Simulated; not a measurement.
# Rb4Li4, PBE: a self-consistent calculation at fixed positions

Program: an electronic-structure code (development build), plane waves with its own PAW datasets. The cell is disordered. It was generated, and needn't be a real material.

## Input

Lengths are in Å, energies in eV and positions fractional. Keys for the starting density, mixing and convergence are left out.

```yaml
crystal:
  lattice:
    - [6.04538, 0.130255, 0.235331]
    - [1.387403, 6.95417, -0.058781]
    - [-0.239315, -0.490183, 5.795291]
  atoms:
    - { symbol: Rb, position: [0.180936, 0.282244, 0.995378] }
    - { symbol: Rb, position: [0.915894, 0.150537, 0.470092] }
    - { symbol: Rb, position: [0.720038, 0.958337, 0.942302] }
    - { symbol: Rb, position: [0.736569, 0.651777, 0.384881] }
    - { symbol: Li, position: [0.29489, 0.708082, 0.11605] }
    - { symbol: Li, position: [0.321878, 0.887937, 0.658007] }
    - { symbol: Li, position: [0.488688, 0.422388, 0.67007] }
    - { symbol: Li, position: [0.10448, 0.638861, 0.738096] }
kpoints:
  mp_grid: { grid: [3, 3, 3], shift: [0.0, 0.0, 0.0] }
magnetization:
  spin_polarized: false
scf:
  occupations: { method: fermi_dirac }
  lower_state_search: "off"
hamiltonian:
  pseudopotentials: { kind: paw }
  xc: pbe
basis:
  ecutwfc: 420
```

## Result

- Free energy: -13883.2146 eV per cell, -1735.4018 eV per atom (its zero depends on the PAW datasets)
- Energy extrapolated to zero smearing: -13883.1360 eV per cell
- Valence electrons: 48
- k-points at the start of the run: 14
- Spin: not polarised

Electrons near each atom are the smooth valence density's integral over a sphere (radii in Å: Rb 1.40, Li 1.40). The spheres may overlap, only waves up to 11 Å⁻¹ are summed, and the values aren't ionic charges.

| Atom | Electrons |
|---|---|
| Rb 1 | 7.51 |
| Rb 2 | 7.51 |
| Rb 3 | 7.51 |
| Rb 4 | 7.51 |
| Li 5 | 2.52 |
| Li 6 | 2.59 |
| Li 7 | 2.53 |
| Li 8 | 2.65 |

Long-wave Fourier components of the smooth valence density, as its integral over the cell times exp(-iG·r), in electrons:

| h k l | d, Å | Re | Im |
|---|---|---|---|
| 0 1 0 | 6.889 | 3.00 | -0.22 |
| 1 0 0 | 5.907 | 4.68 | 4.40 |
| 0 0 1 | 5.792 | 0.52 | 1.98 |
| 1 1 0 | 5.059 | -3.18 | -1.14 |
| 0 1 -1 | 4.670 | 1.68 | -4.41 |
| 0 1 1 | 4.229 | 4.13 | 0.18 |
| 1 0 1 | 4.173 | 2.06 | -8.65 |
| 1 0 -1 | 4.099 | -6.06 | -5.60 |
| 1 -1 0 | 4.069 | 6.22 | 10.3 |
| 1 1 -1 | 3.926 | -2.94 | 6.88 |
| 1 1 1 | 3.704 | -13.7 | 9.29 |
| 1 -1 1 | 3.447 | -0.37 | 2.63 |
| 0 2 0 | 3.444 | -3.91 | -4.22 |
| 1 2 0 | 3.304 | 1.00 | 0.54 |

This state isn't known to be the ground state.
